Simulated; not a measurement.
# Ni2P2, r2SCAN: a self-consistent calculation at fixed positions

Program: an electronic-structure code (development build), plane waves with its own PAW datasets. The cell is a known structure type with other elements put in, at an estimated volume. It was generated, and needn't be a real material.

## Input

Lengths are in Å, energies in eV and positions fractional. Keys for the starting density, mixing and convergence are left out.

```yaml
crystal:
  lattice:
    - [4.92890525, 2.46445263, 2.46445263]
    - [2.46445263, 4.92890525, 2.46445263]
    - [2.46445263, 2.46445263, 4.92890525]
  atoms:
    - { symbol: Ni, position: [0.0, 0.0, 0.0], spin: 3.0 }
    - { symbol: Ni, position: [0.5, 0.5, 0.5], spin: 3.0 }
    - { symbol: P, position: [0.25, 0.25, 0.25] }
    - { symbol: P, position: [0.75, 0.75, 0.75] }
kpoints:
  mp_grid: { grid: [6, 6, 6], shift: [0.5, 0.5, 0.5] }
magnetization:
  spin_polarized: true
scf:
  occupations: { method: gaussian, width: 0.0632 }
hamiltonian:
  pseudopotentials: { kind: paw }
  xc: r2scan
basis:
  ecutwfc: 500
```

## Result

- Free energy: -13208.7810 eV per cell, -3302.1953 eV per atom (its zero depends on the PAW datasets)
- Energy extrapolated to zero smearing: -13208.7775 eV per cell
- Valence electrons: 46
- k-points at the start of the run: 28
- Spin: collinear, with every site's spin moment under 0.01 μB

Electrons near each atom are the smooth valence density's integral over a sphere (radii in Å: Ni 1.38, P 1.39). The spheres may overlap, only waves up to 11 Å⁻¹ are summed, and the values aren't ionic charges.

| Atom | Electrons |
|---|---|
| Ni 1 | 17.55 |
| Ni 2 | 17.55 |
| P 3 | 4.52 |
| P 4 | 4.52 |

Long-wave Fourier components of the smooth valence density, as the integral over the cell of the density times exp(-iG·r), in electrons:

| h k l | d, Å | Re | Im |
|---|---|---|---|
| 2 2 2 | 2.846 | 23.5 | 0.00 |
| 1 0 1 | 2.846 | 23.5 | 0.00 |
| 0 1 1 | 2.846 | 23.5 | 0.00 |
| 1 1 0 | 2.846 | 23.5 | 0.00 |
| 1 1 2 | 2.465 | 26.3 | 0.00 |
| 2 1 1 | 2.465 | 26.3 | 0.00 |
| 1 2 1 | 2.465 | 26.3 | 0.00 |
| 3 2 3 | 1.743 | 18.5 | 0.00 |
| 3 3 2 | 1.743 | 18.5 | 0.00 |
| 2 3 3 | 1.743 | 18.5 | 0.00 |
| 0 1 -1 | 1.743 | 18.5 | 0.00 |
| 1 0 -1 | 1.743 | 18.5 | 0.00 |
| 1 -1 0 | 1.743 | 18.5 | 0.00 |
| 3 3 4 | 1.486 | 15.9 | 0.00 |

This state isn't known to be the ground state.
